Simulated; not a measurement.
# Mn2Ge2Li4S8, a composed functional: a self-consistent calculation at fixed positions

Program: an electronic-structure code (development build), plane waves with its own PAW datasets. The cell is a known structure type with other elements put in, at an estimated volume. It was generated, and needn't be a real material.

## Input

Lengths are in Å, energies in eV and positions fractional. Keys for the starting density, mixing and convergence are left out.

```yaml
crystal:
  lattice:
    - [7.534036, 0.0, 0.0]
    - [0.0, 6.669765, 0.0]
    - [0.0, 0.0, 6.201407]
  atoms:
    - { symbol: Mn, position: [0.0, 0.85255, 0.37172] }
    - { symbol: Mn, position: [0.5, 0.14745, 0.87172] }
    - { symbol: Ge, position: [0.5, 0.82613, 0.37507] }
    - { symbol: Ge, position: [0.0, 0.17387, 0.87507] }
    - { symbol: Li, position: [0.7546, 0.6689, 0.877] }
    - { symbol: Li, position: [0.7454, 0.3311, 0.377] }
    - { symbol: Li, position: [0.2454, 0.6689, 0.877] }
    - { symbol: Li, position: [0.2546, 0.3311, 0.377] }
    - { symbol: S, position: [0.0, 0.86589, 0.77174] }
    - { symbol: S, position: [0.5, 0.13411, 0.27174] }
    - { symbol: S, position: [0.72929, 0.66872, 0.25376] }
    - { symbol: S, position: [0.77071, 0.33128, 0.75376] }
    - { symbol: S, position: [0.27071, 0.66872, 0.25376] }
    - { symbol: S, position: [0.22929, 0.33128, 0.75376] }
    - { symbol: S, position: [0.5, 0.80719, 0.72108] }
    - { symbol: S, position: [0.0, 0.19281, 0.22108] }
kpoints:
  mp_grid: { grid: [3, 3, 3], shift: [0.0, 0.5, 0.0] }
magnetization:
  spin_polarized: false
scf:
  occupations: { method: fermi_dirac }
  lower_state_search: "off"
hamiltonian:
  pseudopotentials: { kind: paw }
  xc: { exchange: { b88: 0.53, rpw86: 0.47 }, correlation: pbe }
basis:
  ecutwfc: 420
```

## Result

- Free energy: -24572.0805 eV per cell, -1535.7550 eV per atom (its zero depends on the PAW datasets)
- Energy extrapolated to zero smearing: -24571.7444 eV per cell
- Valence electrons: 118
- k-points at the start of the run: 8
- Spin: not polarised

Electrons near each atom are the smooth valence density's integral over a sphere (radii in Å: Mn 1.40, Ge 1.40, Li 1.40, S 1.32). The spheres may overlap, only waves up to 11 Å⁻¹ are summed, and the values aren't ionic charges.

| Atom | Electrons |
|---|---|
| Mn 1 | 14.14 |
| Mn 2 | 14.14 |
| Ge 3 | 13.68 |
| Ge 4 | 13.68 |
| Li 5 | 3.08 |
| Li 6 | 3.08 |
| Li 7 | 3.08 |
| Li 8 | 3.08 |
| S 9 | 5.47 |
| S 10 | 5.47 |
| S 11 | 5.46 |
| S 12 | 5.46 |
| S 13 | 5.46 |
| S 14 | 5.46 |
| S 15 | 5.48 |
| S 16 | 5.48 |

Long-wave Fourier components of the smooth valence density, as its integral over the cell times exp(-iG·r), in electrons:

| h k l | d, Å | Re | Im |
|---|---|---|---|
| 0 1 0 | 6.670 | 23.5 | 0.00 |
| 1 1 0 | 4.994 | 0.00 | -3.98 |
| 1 -1 0 | 4.994 | 0.00 | 3.98 |
| 1 0 1 | 4.788 | 1.95 | 0.71 |
| 1 0 -1 | 4.788 | 1.95 | -0.71 |
| 0 1 1 | 4.542 | 23.9 | -23.4 |
| 0 1 -1 | 4.542 | -23.9 | -23.4 |
| 1 1 1 | 3.890 | -1.69 | -1.87 |
| 1 1 -1 | 3.890 | -1.69 | 1.87 |
| 1 -1 1 | 3.890 | -1.69 | -1.87 |
| 1 -1 -1 | 3.890 | -1.69 | 1.87 |
| 2 0 0 | 3.767 | 36.4 | 0.00 |
| 0 2 0 | 3.335 | -33.9 | 0.00 |
| 2 1 0 | 3.280 | 38.2 | 0.00 |

This state isn't known to be the ground state.
